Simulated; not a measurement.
# Na4Mg2Pb2, r2SCAN: a self-consistent calculation at fixed positions

Program: an electronic-structure code (development build), plane waves with its own PAW datasets. The cell is strained, with displaced atoms. It was generated, and needn't be a real material.

## Input

Lengths are in Å, energies in eV and positions fractional. Keys for the starting density, mixing and convergence are left out.

```yaml
crystal:
  lattice:
    - [5.063748, 0.056911, 0.095118]
    - [-2.482587, 4.438694, -0.00447]
    - [0.189324, 0.099033, 10.524745]
  atoms:
    - { symbol: Na, position: [0.31284, 0.668617, 0.57294] }
    - { symbol: Na, position: [0.658343, 0.337639, 0.067226] }
    - { symbol: Na, position: [0.350442, 0.683405, 0.922542] }
    - { symbol: Na, position: [0.670042, 0.326308, 0.421078] }
    - { symbol: Mg, position: [0.026854, 0.984046, 0.261506] }
    - { symbol: Mg, position: [0.986154, 0.980245, 0.747242] }
    - { symbol: Pb, position: [0.342923, 0.672982, 0.261634] }
    - { symbol: Pb, position: [0.652757, 0.323719, 0.751881] }
kpoints:
  mp_grid: { grid: [4, 4, 2], shift: [0.5, 0.0, 0.0] }
magnetization:
  spin_polarized: false
scf:
  occupations: { method: gaussian, width: 0.0393 }
  lower_state_search: "off"
hamiltonian:
  pseudopotentials: { kind: paw }
  xc: r2scan
basis:
  ecutwfc: 500
```

## Result

- Free energy: -33650.8076 eV per cell, -4206.3510 eV per atom (its zero depends on the PAW datasets)
- Energy extrapolated to zero smearing: -33650.8076 eV per cell
- Valence electrons: 84
- k-points at the start of the run: 16
- Spin: not polarised

Electrons near each atom are the smooth valence density's integral over a sphere (radii in Å: Na 1.40, Mg 1.40, Pb 1.40). The spheres may overlap, only waves up to 11 Å⁻¹ are summed, and the values aren't ionic charges.

| Atom | Electrons |
|---|---|
| Na 1 | 8.23 |
| Na 2 | 8.21 |
| Na 3 | 8.22 |
| Na 4 | 8.23 |
| Mg 5 | 8.83 |
| Mg 6 | 8.81 |
| Pb 7 | 12.17 |
| Pb 8 | 12.16 |

Long-wave Fourier components of the smooth valence density, as the integral over the cell of the density times exp(-iG·r), in electrons:

| h k l | d, Å | Re | Im |
|---|---|---|---|
| 0 0 1 | 10.518 | -1.51 | 0.26 |
| 0 0 2 | 5.259 | -21.0 | 3.84 |
| 0 1 0 | 4.466 | -7.51 | 2.08 |
| 1 0 0 | 4.444 | -10.6 | -0.93 |
| 1 -1 0 | 4.362 | -9.73 | -3.09 |
| 1 0 1 | 4.156 | -9.26 | 1.50 |
| 0 1 1 | 4.138 | 5.42 | -0.24 |
| 0 1 -1 | 4.084 | -6.00 | -0.98 |
| 1 -1 1 | 4.062 | 5.35 | -0.94 |
| 1 0 -1 | 4.035 | 4.54 | 1.66 |
| 1 -1 -1 | 3.998 | -2.92 | -0.67 |
| 0 0 3 | 3.506 | 4.51 | -0.20 |
| 1 0 2 | 3.466 | -13.6 | -0.46 |
| 0 1 2 | 3.435 | -15.6 | -1.00 |

This state isn't known to be the ground state.
